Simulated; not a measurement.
# K4Ag2Sb2, a composed functional: a self-consistent calculation at fixed positions

Program: an electronic-structure code (development build), plane waves with its own PAW datasets. The cell is disordered. It was generated, and needn't be a real material.

## Input

Lengths are in Å, energies in eV and positions fractional. Keys for the starting density, mixing and convergence are left out.

```yaml
crystal:
  lattice:
    - [6.157539, 0.104918, -1.008825]
    - [-0.89927, 7.598751, -1.298073]
    - [0.407968, -0.125025, 5.833761]
  atoms:
    - { symbol: K, position: [0.920089, 0.775415, 0.33029] }
    - { symbol: K, position: [0.780944, 0.503775, 0.743748] }
    - { symbol: K, position: [0.250787, 0.425474, 0.419414] }
    - { symbol: K, position: [0.129215, 0.171165, 0.844001] }
    - { symbol: Ag, position: [0.650833, 0.270321, 0.146726] }
    - { symbol: Ag, position: [0.704115, 0.91966, 0.881686] }
    - { symbol: Sb, position: [0.526128, 0.100527, 0.530533] }
    - { symbol: Sb, position: [0.261249, 0.780579, 0.795425] }
kpoints:
  mp_grid: { grid: [3, 3, 3], shift: [0.0, 0.5, 0.5] }
magnetization:
  spin_polarized: false
scf:
  occupations: { method: fermi_dirac }
  lower_state_search: "off"
hamiltonian:
  pseudopotentials: { kind: paw }
  xc:
    exchange: { pbe: { weight: 1.0, kappa: 0.487, mu: 0.1788 } }
    correlation: { pbe: { weight: 1.0, beta: 0.0611 } }
basis:
  ecutwfc: 420
```

## Result

- Free energy: -34095.1575 eV per cell, -4261.8947 eV per atom (its zero depends on the PAW datasets)
- Energy extrapolated to zero smearing: -34095.1263 eV per cell
- Valence electrons: 104
- k-points at the start of the run: 14
- Spin: not polarised

Electrons near each atom are the smooth valence density's integral over a sphere (radii in Å: K 1.40, Ag 1.40, Sb 1.40). The spheres may overlap, only waves up to 11 Å⁻¹ are summed, and the values aren't ionic charges.

| Atom | Electrons |
|---|---|
| K 1 | 7.85 |
| K 2 | 7.87 |
| K 3 | 7.88 |
| K 4 | 7.88 |
| Ag 5 | 17.95 |
| Ag 6 | 17.97 |
| Sb 7 | 13.02 |
| Sb 8 | 13.07 |

Long-wave Fourier components of the smooth valence density, as the integral over the cell of the density times exp(-iG·r), in electrons:

| h k l | d, Å | Re | Im |
|---|---|---|---|
| 0 1 0 | 7.579 | 17.0 | -6.12 |
| 1 0 0 | 6.188 | -15.6 | 17.4 |
| 0 0 1 | 5.702 | 7.49 | 16.1 |
| 0 1 -1 | 5.081 | 26.2 | -10.7 |
| 1 -1 0 | 5.023 | -18.5 | -6.64 |
| 1 1 0 | 4.593 | -2.68 | 23.4 |
| 1 0 -1 | 4.441 | -5.97 | 13.5 |
| 0 1 1 | 4.167 | -10.9 | 14.5 |
| 1 1 -1 | 3.998 | -5.37 | 1.51 |
| 1 0 1 | 3.982 | 8.99 | 15.6 |
| 1 -1 1 | 3.859 | -11.1 | 5.60 |
| 0 2 0 | 3.790 | -12.5 | 11.4 |
| 1 -1 -1 | 3.685 | 13.4 | 9.18 |
| 0 2 -1 | 3.502 | -11.7 | 0.12 |

This state isn't known to be the ground state.
